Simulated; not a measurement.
# Se4AsHgCu2, PBE: a self-consistent calculation at fixed positions

Program: an electronic-structure code (development build), plane waves with its own PAW datasets. The cell is a known structure type with other elements put in, then strained and with its atoms displaced. It was generated, and needn't be a real material.

## Input

Lengths are in Å, energies in eV and positions fractional. Keys for the starting density, mixing and convergence are left out.

```yaml
crystal:
  lattice:
    - [-0.019694, 5.717097, 0.0241]
    - [5.874126, -0.019694, -0.007931]
    - [2.934835, 2.825551, -5.468813]
  atoms:
    - { symbol: Se, position: [0.427511, 0.405578, 0.727711] }
    - { symbol: Se, position: [0.609785, 0.135348, 0.240365] }
    - { symbol: Se, position: [0.86778, 0.847083, 0.753034] }
    - { symbol: Se, position: [0.137548, 0.619835, 0.248483] }
    - { symbol: As, position: [0.491182, 0.486903, 0.0131] }
    - { symbol: Hg, position: [0.002832, 0.008685, 0.989746] }
    - { symbol: Cu, position: [0.746636, 0.252561, 0.493238] }
    - { symbol: Cu, position: [0.258846, 0.746964, 0.483444] }
kpoints:
  mp_grid: { grid: [4, 4, 4], shift: [0.0, 0.0, 0.5] }
magnetization:
  spin_polarized: false
scf:
  occupations: { method: fermi_dirac }
  lower_state_search: "off"
hamiltonian:
  pseudopotentials: { kind: paw }
  xc: pbe
basis:
  ecutwfc: 420
```

## Result

- Free energy: -53796.2234 eV per cell, -6724.5279 eV per atom (its zero depends on the PAW datasets)
- Energy extrapolated to zero smearing: -53796.1788 eV per cell
- Valence electrons: 137
- k-points at the start of the run: 32
- Spin: not polarised

Electrons near each atom are the smooth valence density's integral over a sphere (radii in Å: Se 1.40, As 1.40, Hg 1.40, Cu 1.40). The spheres may overlap, only waves up to 11 Å⁻¹ are summed, and the values aren't ionic charges.

| Atom | Electrons |
|---|---|
| Se 1 | 15.15 |
| Se 2 | 15.22 |
| Se 3 | 15.12 |
| Se 4 | 15.17 |
| As 5 | 14.25 |
| Hg 6 | 18.70 |
| Cu 7 | 18.49 |
| Cu 8 | 18.55 |

Long-wave Fourier components of the smooth valence density, as its integral over the cell times exp(-iG·r), in electrons:

| h k l | d, Å | Re | Im |
|---|---|---|---|
| 0 0 1 | 5.477 | -5.40 | -2.59 |
| 0 1 1 | 5.183 | 3.35 | -1.39 |
| 0 1 0 | 5.171 | -1.03 | 0.72 |
| 1 0 0 | 5.086 | -2.00 | 1.43 |
| 1 0 1 | 5.051 | -0.28 | 1.29 |
| 1 -1 0 | 4.111 | -5.63 | -3.19 |
| 1 1 1 | 4.083 | -4.54 | 1.53 |
| 1 -1 -1 | 3.300 | 49.3 | -48.0 |
| 1 1 0 | 3.280 | 57.3 | 44.1 |
| 1 -1 1 | 3.275 | 54.2 | 47.2 |
| 1 1 2 | 3.267 | 54.4 | -40.7 |
| 0 1 2 | 3.105 | 0.80 | 1.08 |
| 0 1 -1 | 3.097 | 7.81 | -0.60 |
| 1 0 -1 | 3.089 | 10.6 | -0.42 |

This state isn't known to be the ground state.
